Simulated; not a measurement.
# CoN2Bi2, a composed functional: a self-consistent calculation at fixed positions

Program: an electronic-structure code (development build), plane waves with its own PAW datasets. The cell is a known structure type with other elements put in, at an estimated volume. It was generated, and needn't be a real material.

## Input

Lengths are in Å, energies in eV and positions fractional. Keys for the starting density, mixing and convergence are left out.

```yaml
crystal:
  lattice:
    - [-3.89410276, 0.0, 0.0]
    - [0.0, -4.03082062, 4.03082062]
    - [0.0, 4.03082062, 4.03082062]
  atoms:
    - { symbol: Co, position: [0.0, 0.0, 0.0], spin: 3.0 }
    - { symbol: "N", position: [0.0, 0.75, 0.25] }
    - { symbol: "N", position: [0.0, 0.25, 0.75] }
    - { symbol: Bi, position: [0.5, 0.233, 0.233] }
    - { symbol: Bi, position: [0.5, 0.767, 0.767] }
kpoints:
  mp_grid: { grid: [5, 3, 3], shift: [0, 0, 0] }
magnetization:
  spin_polarized: true
scf:
  occupations: { method: fermi_dirac, width: 0.0122 }
hamiltonian:
  pseudopotentials: { kind: paw }
  xc:
    exchange: pbe
    correlation: pbe
    exx: { coeff: 0.237, omega: 0.275 }
basis:
  ecutwfc: 420
```

## Result

- Free energy: -30683.1461 eV per cell, -6136.6292 eV per atom (its zero depends on the PAW datasets)
- Energy extrapolated to zero smearing: -30683.1453 eV per cell
- Valence electrons: 57
- k-points at the start of the run: 12
- Spin: collinear
- Total spin moment of the cell: about 3.2 μB

Electrons near each atom are the smooth valence density's integral over a sphere (radii in Å: Co 1.39, N 1.02, Bi 1.40). The spheres may overlap, only waves up to 11 Å⁻¹ are summed, and the values aren't ionic charges. The spin moments are the program's own, from other spheres that don't overlap.

| Atom | Electrons | Spin moment, μB |
|---|---|---|
| Co 1 | 16.81 | 1.54 |
| N 2 | 4.31 | 1.06 |
| N 3 | 4.31 | 1.06 |
| Bi 4 | 12.62 | -0.19 |
| Bi 5 | 12.62 | -0.19 |

Long-wave Fourier components of the smooth valence density, as its integral over the cell times exp(-iG·r), in electrons:

| h k l | d, Å | Re | Im |
|---|---|---|---|
| 0 0 1 | 5.700 | 18.0 | 0.00 |
| 0 1 0 | 5.700 | 18.0 | 0.00 |
| 0 1 1 | 4.031 | 2.60 | 0.00 |
| 0 1 -1 | 4.031 | 26.4 | 0.00 |
| 1 0 0 | 3.894 | 2.37 | 0.00 |
| 1 0 1 | 3.216 | 11.1 | 0.00 |
| 1 0 -1 | 3.216 | 11.1 | 0.00 |
| 1 1 0 | 3.216 | 11.1 | 0.00 |
| 1 -1 0 | 3.216 | 11.1 | 0.00 |
| 0 0 2 | 2.850 | -8.55 | 0.00 |
| 0 2 0 | 2.850 | -8.55 | 0.00 |
| 1 1 1 | 2.801 | 32.4 | 0.00 |
| 1 1 -1 | 2.801 | -8.61 | 0.00 |
| 1 -1 1 | 2.801 | -8.61 | 0.00 |

This state isn't known to be the ground state.
